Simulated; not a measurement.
# Sr4V4O11N, r2SCAN +U: a self-consistent calculation at fixed positions

Program: an electronic-structure code (development build), plane waves with its own PAW datasets. The cell is a crystal's, with a point defect. It was generated, and needn't be a real material.

## Input

Lengths are in Å, energies in eV and positions fractional. Keys for the starting density, mixing and convergence are left out.

```yaml
crystal:
  lattice:
    - [3.647875, 3.710692, -3.574661]
    - [-3.583584, 3.779857, 3.708116]
    - [3.894347, 0.098873, 3.920005]
  atoms:
    - { symbol: Sr, position: [0.239908, 0.255752, 0.514668] }
    - { symbol: Sr, position: [0.749294, 0.741366, 0.494255] }
    - { symbol: Sr, position: [0.498254, 0.005564, 0.978] }
    - { symbol: Sr, position: [0.991429, 0.492157, 0.008351] }
    - { symbol: V, position: [0.995992, 0.010499, 0.992436], spin: -2.0 }
    - { symbol: V, position: [0.488051, 0.501379, 0.996513], spin: 2.0 }
    - { symbol: V, position: [0.744238, 0.244071, 0.499251], spin: -2.0 }
    - { symbol: V, position: [0.248442, 0.762073, 0.50139], spin: 2.0 }
    - { symbol: O, position: [0.62165, 0.377962, 0.237849] }
    - { symbol: O, position: [0.124152, 0.868925, 0.242537] }
    - { symbol: "N", position: [0.884753, 0.137418, 0.755971] }
    - { symbol: O, position: [0.372193, 0.629639, 0.743839] }
    - { symbol: O, position: [0.244918, 0.242489, 0.985185] }
    - { symbol: O, position: [0.74379, 0.751708, 0.990632] }
    - { symbol: O, position: [0.500033, 0.008236, 0.502537] }
    - { symbol: O, position: [0.003823, 0.50099, 0.492797] }
    - { symbol: O, position: [0.639817, 0.373388, 0.744181] }
    - { symbol: O, position: [0.120984, 0.86219, 0.747905] }
    - { symbol: O, position: [0.876852, 0.132047, 0.247478] }
    - { symbol: O, position: [0.368065, 0.619261, 0.231147] }
kpoints:
  mp_grid: { grid: [3, 3, 3], shift: [0.5, 0.0, 0.5] }
magnetization:
  spin_polarized: true
scf:
  occupations: { method: fermi_dirac }
hamiltonian:
  pseudopotentials: { kind: paw }
  xc: r2scan
  hubbard:
    projectors: all-electron-ortho-atomic
    sites: [{ species: V, l: d, u_eff: 1.95 }]
total_charge: 2
basis:
  ecutwfc: 500
```

## Result

- Free energy: -32572.0521 eV per cell, -1628.6026 eV per atom (its zero depends on the PAW datasets)
- Energy extrapolated to zero smearing: -32572.0115 eV per cell
- Valence electrons: 161
- k-points at the start of the run: 14
- Spin: collinear
- Total spin moment of the cell: about -1.0 μB

Electrons near each atom are the smooth valence density's integral over a sphere (radii in Å: Sr 1.40, V 1.40, O 0.95, N 1.02). The spheres may overlap, only waves up to 11 Å⁻¹ are summed, and the values aren't ionic charges. The spin moments are the program's own, from other spheres that don't overlap.

| Atom | Electrons | Spin moment, μB |
|---|---|---|
| Sr 1 | 8.13 | 0.00 |
| Sr 2 | 8.09 | 0.00 |
| Sr 3 | 8.13 | 0.00 |
| Sr 4 | 8.14 | 0.00 |
| V 5 | 13.88 | -0.29 |
| V 6 | 13.77 | -0.30 |
| V 7 | 13.88 | -0.31 |
| V 8 | 13.79 | -0.38 |
| O 9 | 5.77 | 0.03 |
| O 10 | 5.76 | 0.04 |
| N 11 | 5.00 | 0.20 |
| O 12 | 5.80 | 0.04 |
| O 13 | 5.83 | 0.04 |
| O 14 | 5.76 | 0.05 |
| O 15 | 5.82 | 0.05 |
| O 16 | 5.77 | 0.05 |
| O 17 | 5.78 | 0.05 |
| O 18 | 5.79 | 0.04 |
| O 19 | 5.78 | 0.04 |
| O 20 | 5.77 | 0.05 |

Long-wave Fourier components of the smooth valence density, as its integral over the cell times exp(-iG·r), in electrons:

| h k l | d, Å | Re | Im |
|---|---|---|---|
| 0 1 0 | 6.086 | -0.88 | -0.85 |
| 1 0 0 | 6.011 | 0.43 | -1.11 |
| 0 0 1 | 5.523 | 1.07 | 1.59 |
| 1 -1 0 | 5.131 | -1.49 | -0.03 |
| 0 1 1 | 4.160 | -0.50 | 0.46 |
| 1 0 1 | 4.119 | 1.21 | -1.66 |
| 0 1 -1 | 4.023 | -0.37 | -1.85 |
| 1 0 -1 | 4.016 | -1.68 | 1.20 |
| 1 -1 -1 | 3.771 | 33.0 | 2.07 |
| 1 -1 1 | 3.747 | 34.6 | 2.88 |
| 1 1 0 | 3.743 | 32.6 | -0.94 |
| 1 1 1 | 3.152 | 1.78 | -2.39 |
| 1 -2 0 | 3.127 | -2.34 | -1.27 |
| 2 -1 0 | 3.096 | 1.48 | -0.47 |

This state isn't known to be the ground state.
